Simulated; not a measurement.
# DyCl2, r2SCAN +U: a self-consistent calculation at fixed positions

Program: an electronic-structure code (development build), plane waves with its own PAW datasets. The cell is a known structure type with other elements put in, at an estimated volume. It was generated, and needn't be a real material.

## Input

Lengths are in Å, energies in eV and positions fractional. Keys for the starting density, mixing and convergence are left out.

```yaml
crystal:
  lattice:
    - [0.0, 3.33867653, 3.33867653]
    - [3.33867653, 0.0, 3.33867653]
    - [3.33867653, 3.33867653, 0.0]
  atoms:
    - { symbol: Dy, position: [0.0, 0.0, 0.0], spin: 4.0 }
    - { symbol: Cl, position: [0.25, 0.25, 0.25] }
    - { symbol: Cl, position: [0.75, 0.75, 0.75] }
kpoints:
  mp_grid: { grid: [5, 5, 5], shift: [0.0, 0.0, 0.0] }
magnetization:
  spin_polarized: true
scf:
  occupations: { method: fermi_dirac, width: 0.0186 }
hamiltonian:
  pseudopotentials: { kind: paw }
  xc: r2scan
  hubbard:
    projectors: all-electron-ortho-atomic
    sites: [{ species: Dy, l: f, u_eff: 6.62 }]
basis:
  ecutwfc: 500
```

## Result

- Free energy: -12792.5571 eV per cell, -4264.1857 eV per atom (its zero depends on the PAW datasets)
- Energy extrapolated to zero smearing: -12792.5571 eV per cell
- Valence electrons: 34
- k-points at the start of the run: 63 (the crystal's symmetry wasn't imposed)
- Spin: collinear
- Total spin moment of the cell: about 4.0 μB

Electrons near each atom are the smooth valence density's integral over a sphere (radii in Å: Dy 1.40, Cl 1.28). The spheres may overlap, only waves up to 11 Å⁻¹ are summed, and the values aren't ionic charges. The spin moments are the program's own, from other spheres that don't overlap.

| Atom | Electrons | Spin moment, μB |
|---|---|---|
| Dy 1 | 17.92 | 3.99 |
| Cl 2 | 6.32 | -0.01 |
| Cl 3 | 6.32 | -0.01 |

Eigenvalues of the Hubbard occupation matrices (spin up; spin down):

- Dy 1 4f: 1.00 1.00 1.00 1.00 1.00 1.00 1.00; 0.00 0.00 0.00 0.00 0.99 0.99 0.99

Long-wave Fourier components of the smooth valence density, as the integral over the cell of the density times exp(-iG·r), in electrons:

| h k l | d, Å | Re | Im |
|---|---|---|---|
| 0 1 0 | 3.855 | 14.8 | 0.00 |
| 1 0 0 | 3.855 | 14.8 | 0.00 |
| 1 1 1 | 3.855 | 14.8 | 0.00 |
| 0 0 1 | 3.855 | 14.8 | 0.00 |
| 1 1 0 | 3.339 | 5.55 | 0.00 |
| 0 1 1 | 3.339 | 5.55 | 0.00 |
| 1 0 1 | 3.339 | 5.55 | 0.00 |
| 1 -1 0 | 2.361 | 15.2 | 0.00 |
| 0 1 -1 | 2.361 | 15.2 | 0.00 |
| 1 0 -1 | 2.361 | 15.2 | 0.00 |
| 1 2 1 | 2.361 | 15.2 | 0.00 |
| 2 1 1 | 2.361 | 15.2 | 0.00 |
| 1 1 2 | 2.361 | 15.2 | 0.00 |
| 0 2 1 | 2.013 | 8.93 | 0.00 |

This state isn't known to be the ground state. An open f shell has many self-consistent states, and a run often ends in a higher one.
